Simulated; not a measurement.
# SbNaF6, r2SCAN: a self-consistent calculation at fixed positions

Program: an electronic-structure code (development build), plane waves with its own PAW datasets. The cell is a known structure type with other elements put in, at an estimated volume, with no exact symmetry. It was generated, and needn't be a real material.

## Input

Lengths are in Å, energies in eV and positions fractional. Keys for the starting density, mixing and convergence are left out.

```yaml
crystal:
  lattice:
    - [0.07275761, 4.20730963, 4.20328813]
    - [4.23546507, 0.03612233, 4.23992341]
    - [4.21493259, 4.22341243, 0.05665481]
  atoms:
    - { symbol: Sb, position: [0.009301, 0.997912, 0.990974] }
    - { symbol: Na, position: [0.507086, 0.497648, 0.498172] }
    - { symbol: F, position: [0.803702, 0.213963, 0.219496] }
    - { symbol: F, position: [0.219215, 0.787106, 0.233568] }
    - { symbol: F, position: [0.215436, 0.783808, 0.773333] }
    - { symbol: F, position: [0.768023, 0.216761, 0.797783] }
    - { symbol: F, position: [0.20909, 0.230762, 0.791443] }
    - { symbol: F, position: [0.753625, 0.784046, 0.240097] }
kpoints:
  mp_grid: { grid: [4, 4, 4], shift: [0.5, 0.5, 0.5] }
magnetization:
  spin_polarized: false
scf:
  occupations: { method: fermi_dirac, width: 0.0219 }
  lower_state_search: "off"
hamiltonian:
  pseudopotentials: { kind: paw }
  xc: r2scan
total_charge: -2
basis:
  ecutwfc: 500
```

## Result

- Free energy: -12839.9526 eV per cell, -1604.9941 eV per atom (its zero depends on the PAW datasets)
- Energy extrapolated to zero smearing: -12839.9526 eV per cell
- Valence electrons: 68
- k-points at the start of the run: 32
- Spin: not polarised

Electrons near each atom are the smooth valence density's integral over a sphere (radii in Å: Sb 1.40, Na 1.40, F 0.96). The spheres may overlap, only waves up to 11 Å⁻¹ are summed, and the values aren't ionic charges.

| Atom | Electrons |
|---|---|
| Sb 1 | 15.06 |
| Na 2 | 8.41 |
| F 3 | 6.86 |
| F 4 | 6.84 |
| F 5 | 6.89 |
| F 6 | 6.88 |
| F 7 | 6.88 |
| F 8 | 6.82 |

Long-wave Fourier components of the smooth valence density, as its integral over the cell times exp(-iG·r), in electrons:

| h k l | d, Å | Re | Im |
|---|---|---|---|
| 1 1 1 | 4.905 | 8.97 | 0.08 |
| 0 1 0 | 4.850 | 11.7 | 0.04 |
| 0 0 1 | 4.818 | 10.7 | 0.05 |
| 1 0 0 | 4.793 | 11.1 | -0.25 |
| 1 0 1 | 4.197 | 31.5 | 0.15 |
| 1 1 0 | 4.192 | 31.3 | -1.85 |
| 0 1 1 | 4.188 | 31.5 | -2.59 |
| 1 2 1 | 2.996 | 5.40 | 0.36 |
| 1 1 2 | 2.983 | 5.42 | 1.00 |
| 2 1 1 | 2.973 | 5.02 | -2.42 |
| 0 1 -1 | 2.959 | 5.85 | -1.91 |
| 1 -1 0 | 2.946 | 6.19 | 0.85 |
| 1 0 -1 | 2.930 | 5.90 | -1.29 |
| 1 2 2 | 2.551 | -0.68 | 0.17 |

This state isn't known to be the ground state.
